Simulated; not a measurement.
# O4ClBi2, a composed functional: a self-consistent calculation at fixed positions

Program: an electronic-structure code (development build), plane waves with its own PAW datasets. The cell is a crystal's, with a point defect. It was generated, and needn't be a real material.

## Input

Lengths are in Å, energies in eV and positions fractional. Keys for the starting density, mixing and convergence are left out.

```yaml
crystal:
  lattice:
    - [3.770395, 0.020778, -0.028516]
    - [0.020778, 3.991663, -0.035899]
    - [-0.065512, -0.082473, 8.912688]
  atoms:
    - { symbol: O, position: [0.509563, 0.017367, 0.844041] }
    - { symbol: O, position: [0.984796, 0.51471, 0.845486] }
    - { symbol: O, position: [0.503808, 0.99674, 0.160316] }
    - { symbol: O, position: [0.998074, 0.488647, 0.146711] }
    - { symbol: Cl, position: [0.994763, 0.998518, 0.503625] }
    - { symbol: Bi, position: [0.552281, 0.476609, 0.70735] }
    - { symbol: Bi, position: [0.517639, 0.510601, 0.286894] }
kpoints:
  mp_grid: { grid: [5, 5, 2], shift: [0.0, 0.5, 0.5] }
magnetization:
  spin_polarized: false
scf:
  occupations: { method: fermi_dirac, width: 0.0362 }
  lower_state_search: "off"
hamiltonian:
  pseudopotentials: { kind: paw }
  xc: { exchange: r2scan, correlation: pbesol }
total_charge: -1
basis:
  ecutwfc: 500
```

## Result

- Free energy: -28203.5073 eV per cell, -4029.0725 eV per atom (its zero depends on the PAW datasets)
- Energy extrapolated to zero smearing: -28203.4886 eV per cell
- Valence electrons: 62
- k-points at the start of the run: 25
- Spin: not polarised

Electrons near each atom are the smooth valence density's integral over a sphere (radii in Å: O 0.95, Cl 1.28, Bi 1.40). The spheres may overlap, only waves up to 11 Å⁻¹ are summed, and the values aren't ionic charges.

| Atom | Electrons |
|---|---|
| O 1 | 5.45 |
| O 2 | 5.54 |
| O 3 | 5.48 |
| O 4 | 5.49 |
| Cl 5 | 6.30 |
| Bi 6 | 12.80 |
| Bi 7 | 12.71 |

Long-wave Fourier components of the smooth valence density, as its integral over the cell times exp(-iG·r), in electrons:

| h k l | d, Å | Re | Im |
|---|---|---|---|
| 0 0 1 | 8.911 | 0.15 | 0.11 |
| 0 0 2 | 4.455 | -21.0 | -0.96 |
| 0 1 0 | 3.991 | -14.8 | -1.09 |
| 1 0 0 | 3.770 | -13.9 | 5.20 |
| 0 1 -1 | 3.667 | -1.84 | -0.03 |
| 0 1 1 | 3.618 | 1.72 | -0.03 |
| 1 0 -1 | 3.490 | 2.93 | -1.40 |
| 1 0 1 | 3.454 | -1.59 | 0.18 |
| 0 1 -2 | 3.000 | 17.3 | 0.12 |
| 0 0 3 | 2.970 | -9.79 | 0.58 |
| 0 1 2 | 2.946 | 15.1 | 1.10 |
| 1 0 -2 | 2.899 | 16.5 | -2.90 |
| 1 0 2 | 2.857 | 17.0 | -3.03 |
| 1 1 0 | 2.755 | 0.51 | -2.04 |

This state isn't known to be the ground state.
